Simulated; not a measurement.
# Ag3Sb3Au3, RPBE: a self-consistent calculation at fixed positions

Program: an electronic-structure code (development build), plane waves with its own PAW datasets. The cell is a known structure type with other elements put in, at an estimated volume, with no exact symmetry. It was generated, and needn't be a real material.

## Input

Lengths are in Å, energies in eV and positions fractional. Keys for the starting density, mixing and convergence are left out.

```yaml
crystal:
  lattice:
    - [3.68779346, 6.15939998, 0.0265959]
    - [-3.49933279, 6.05059259, 0.01164591]
    - [0.00881684, 0.01302112, 4.41915686]
  atoms:
    - { symbol: Ag, position: [0.18108, 0.824777, 0.552523] }
    - { symbol: Ag, position: [0.725151, 0.005154, 0.506879] }
    - { symbol: Ag, position: [0.007049, 0.266698, 0.486154] }
    - { symbol: Sb, position: [0.966141, 0.975032, 0.004379] }
    - { symbol: Sb, position: [0.364577, 0.312932, 0.455403] }
    - { symbol: Sb, position: [0.703363, 0.626056, 0.471886] }
    - { symbol: Au, position: [0.598263, 0.436657, 0.043319] }
    - { symbol: Au, position: [0.407325, 0.001678, 0.912692] }
    - { symbol: Au, position: [0.99505, 0.568396, 0.01901] }
kpoints:
  mp_grid: { grid: [3, 3, 4], shift: [0.5, 0.0, 0.5] }
magnetization:
  spin_polarized: false
scf:
  occupations: { method: fermi_dirac, width: 0.0223 }
  lower_state_search: "off"
hamiltonian:
  pseudopotentials: { kind: paw }
  xc: rpbe
basis:
  ecutwfc: 420
```

## Result

- Free energy: -81762.0070 eV per cell, -9084.6674 eV per atom (its zero depends on the PAW datasets)
- Energy extrapolated to zero smearing: -81762.0021 eV per cell
- Valence electrons: 159
- k-points at the start of the run: 18
- Spin: not polarised

Electrons near each atom are the smooth valence density's integral over a sphere (radii in Å: Ag 1.40, Sb 1.40, Au 1.40). The spheres may overlap, only waves up to 11 Å⁻¹ are summed, and the values aren't ionic charges.

| Atom | Electrons |
|---|---|
| Ag 1 | 18.19 |
| Ag 2 | 18.29 |
| Ag 3 | 18.24 |
| Sb 4 | 13.24 |
| Sb 5 | 13.11 |
| Sb 6 | 13.23 |
| Au 7 | 17.79 |
| Au 8 | 17.71 |
| Au 9 | 17.81 |

Long-wave Fourier components of the smooth valence density, as its integral over the cell times exp(-iG·r), in electrons:

| h k l | d, Å | Re | Im |
|---|---|---|---|
| 1 0 0 | 6.276 | 11.0 | 7.00 |
| 0 1 0 | 6.111 | 7.73 | -2.68 |
| 1 1 0 | 6.103 | -0.64 | -1.87 |
| 0 0 1 | 4.419 | -14.1 | 0.92 |
| 1 0 1 | 3.624 | 4.09 | -1.53 |
| 1 0 -1 | 3.602 | -14.3 | 2.13 |
| 1 -1 0 | 3.592 | 0.20 | -15.4 |
| 1 1 1 | 3.590 | 2.67 | -1.24 |
| 2 1 0 | 3.588 | 1.14 | -2.80 |
| 0 1 -1 | 3.581 | -3.31 | -10.2 |
| 0 1 1 | 3.580 | -17.7 | 23.1 |
| 1 1 -1 | 3.569 | -3.40 | 1.67 |
| 1 2 0 | 3.495 | 4.76 | 18.7 |
| 2 0 0 | 3.138 | 12.7 | -6.85 |

This state isn't known to be the ground state.
